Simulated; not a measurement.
# O6Ge2Tl6, a composed functional: a self-consistent calculation at fixed positions

Program: an electronic-structure code (development build), plane waves with its own PAW datasets. The cell is a known structure type with other elements put in, at an estimated volume. It was generated, and needn't be a real material.

## Input

Lengths are in Å, energies in eV and positions fractional. Keys for the starting density, mixing and convergence are left out.

```yaml
crystal:
  lattice:
    - [9.581167, 0.0, 0.0]
    - [-4.790583, 8.297538, 0.0]
    - [0.0, 0.0, 3.899612]
  atoms:
    - { symbol: O, position: [0.5695, 0.1593, 0.25] }
    - { symbol: O, position: [0.4102, 0.5695, 0.75] }
    - { symbol: O, position: [0.8407, 0.4102, 0.25] }
    - { symbol: O, position: [0.4305, 0.8407, 0.75] }
    - { symbol: O, position: [0.5898, 0.4305, 0.25] }
    - { symbol: O, position: [0.1593, 0.5898, 0.75] }
    - { symbol: Ge, position: [0.6667, 0.3333, 0.25] }
    - { symbol: Ge, position: [0.3334, 0.6667, 0.75] }
    - { symbol: Tl, position: [0.2963, 0.3551, 0.25] }
    - { symbol: Tl, position: [0.9412, 0.2963, 0.75] }
    - { symbol: Tl, position: [0.6449, 0.9412, 0.25] }
    - { symbol: Tl, position: [0.7037, 0.6449, 0.75] }
    - { symbol: Tl, position: [0.0588, 0.7037, 0.25] }
    - { symbol: Tl, position: [0.3551, 0.0588, 0.75] }
kpoints:
  mp_grid: { grid: [2, 2, 5], shift: [0.0, 0.0, 0.0] }
magnetization:
  spin_polarized: false
scf:
  occupations: { method: gaussian, width: 0.1113 }
  lower_state_search: "off"
hamiltonian:
  pseudopotentials: { kind: paw }
  xc:
    exchange: { pbe: { weight: 1.0, kappa: 0.484, mu: 0.1125 } }
    correlation: pbe
basis:
  ecutwfc: 420
```

## Result

- Free energy: -79337.6670 eV per cell, -5666.9762 eV per atom (its zero depends on the PAW datasets)
- Energy extrapolated to zero smearing: -79337.6532 eV per cell
- Valence electrons: 142
- k-points at the start of the run: 12
- Spin: not polarised

Electrons near each atom are the smooth valence density's integral over a sphere (radii in Å: O 0.95, Ge 1.40, Tl 1.40). The spheres may overlap, only waves up to 11 Å⁻¹ are summed, and the values aren't ionic charges.

| Atom | Electrons |
|---|---|
| O 1 | 6.03 |
| O 2 | 6.03 |
| O 3 | 6.03 |
| O 4 | 6.03 |
| O 5 | 6.03 |
| O 6 | 6.03 |
| Ge 7 | 18.62 |
| Ge 8 | 18.62 |
| Tl 9 | 11.16 |
| Tl 10 | 11.16 |
| Tl 11 | 11.16 |
| Tl 12 | 11.16 |
| Tl 13 | 11.16 |
| Tl 14 | 11.16 |

Long-wave Fourier components of the smooth valence density, as its integral over the cell times exp(-iG·r), in electrons:

| h k l | d, Å | Re | Im |
|---|---|---|---|
| 0 1 0 | 8.297 | -26.4 | 0.00 |
| 1 0 0 | 8.297 | -26.4 | 0.00 |
| 1 -1 0 | 8.297 | -26.4 | 0.00 |
| 1 1 0 | 4.791 | 5.69 | -0.01 |
| 1 -2 0 | 4.791 | 5.69 | -0.01 |
| 2 -1 0 | 4.791 | 5.69 | -0.01 |
| 0 2 0 | 4.149 | -10.6 | 0.00 |
| 2 0 0 | 4.149 | -10.5 | 0.01 |
| 2 -2 0 | 4.149 | -10.5 | 0.01 |
| 0 1 1 | 3.529 | -27.2 | 0.00 |
| 0 1 -1 | 3.529 | 27.2 | 0.00 |
| 1 0 1 | 3.529 | 27.2 | -0.01 |
| 1 0 -1 | 3.529 | -27.2 | 0.01 |
| 1 -1 1 | 3.529 | -27.2 | 0.01 |

This state isn't known to be the ground state.
